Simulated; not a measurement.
# Ga4Sr4Be4, LDA: a self-consistent calculation at fixed positions

Program: an electronic-structure code (development build), plane waves with its own PAW datasets. The cell is a known structure type with other elements put in, at an estimated volume, with no exact symmetry. It was generated, and needn't be a real material.

## Input

Lengths are in Å, energies in eV and positions fractional. Keys for the starting density, mixing and convergence are left out.

```yaml
crystal:
  lattice:
    - [3.95565861, 0.04104597, 0.08218075]
    - [-1.94228277, 3.63247441, -0.01144286]
    - [0.33695701, 0.14036882, 17.36789728]
  atoms:
    - { symbol: Ga, position: [0.340917, 0.663209, 0.161464] }
    - { symbol: Ga, position: [0.680498, 0.346853, 0.662591] }
    - { symbol: Ga, position: [0.320154, 0.661502, 0.336076] }
    - { symbol: Ga, position: [0.663847, 0.339708, 0.837227] }
    - { symbol: Sr, position: [0.984914, 0.992156, 0.997316] }
    - { symbol: Sr, position: [0.007951, 0.002266, 0.500239] }
    - { symbol: Be, position: [0.338101, 0.663557, 0.615071] }
    - { symbol: Be, position: [0.672428, 0.342476, 0.115187] }
    - { symbol: Be, position: [0.338542, 0.670013, 0.882215] }
    - { symbol: Be, position: [0.665795, 0.325733, 0.381754] }
    - { symbol: Sr, position: [0.992217, 0.989346, 0.250608] }
    - { symbol: Sr, position: [0.005, 0.990758, 0.751618] }
kpoints:
  mp_grid: { grid: [5, 5, 1], shift: [0.5, 0.5, 0.5] }
magnetization:
  spin_polarized: false
scf:
  occupations: { method: fermi_dirac, width: 0.0783 }
  lower_state_search: "off"
hamiltonian:
  pseudopotentials: { kind: paw }
  xc: lda
basis:
  ecutwfc: 420
```

## Result

- Free energy: -28955.3198 eV per cell, -2412.9433 eV per atom (its zero depends on the PAW datasets)
- Energy extrapolated to zero smearing: -28955.1824 eV per cell
- Valence electrons: 100
- k-points at the start of the run: 13
- Spin: not polarised

Electrons near each atom are the smooth valence density's integral over a sphere (radii in Å: Ga 1.40, Sr 1.40, Be 1.31). The spheres may overlap, only waves up to 11 Å⁻¹ are summed, and the values aren't ionic charges.

| Atom | Electrons |
|---|---|
| Ga 1 | 12.16 |
| Ga 2 | 12.15 |
| Ga 3 | 12.18 |
| Ga 4 | 12.19 |
| Sr 5 | 8.06 |
| Sr 6 | 8.06 |
| Be 7 | 1.65 |
| Be 8 | 1.65 |
| Be 9 | 1.68 |
| Be 10 | 1.66 |
| Sr 11 | 8.33 |
| Sr 12 | 8.32 |

Long-wave Fourier components of the smooth valence density, as its integral over the cell times exp(-iG·r), in electrons:

| h k l | d, Å | Re | Im |
|---|---|---|---|
| 0 0 1 | 17.356 | 0.22 | 0.17 |
| 0 0 2 | 8.678 | -21.9 | 0.35 |
| 0 0 3 | 5.785 | -0.12 | 0.45 |
| 0 0 4 | 4.339 | -3.40 | -0.57 |
| 0 1 0 | 3.652 | -0.55 | 1.33 |
| 0 1 1 | 3.585 | 27.0 | -0.01 |
| 0 1 -1 | 3.563 | -26.6 | 0.81 |
| 1 0 0 | 3.505 | 1.52 | 0.55 |
| 0 0 5 | 3.471 | -0.50 | 0.48 |
| 1 0 1 | 3.465 | -28.3 | 1.06 |
| 1 -1 0 | 3.448 | 1.23 | -0.69 |
| 1 0 -1 | 3.408 | 25.9 | 0.46 |
| 1 -1 1 | 3.400 | 28.5 | 1.04 |
| 0 1 2 | 3.385 | 9.65 | 0.10 |

This state isn't known to be the ground state.
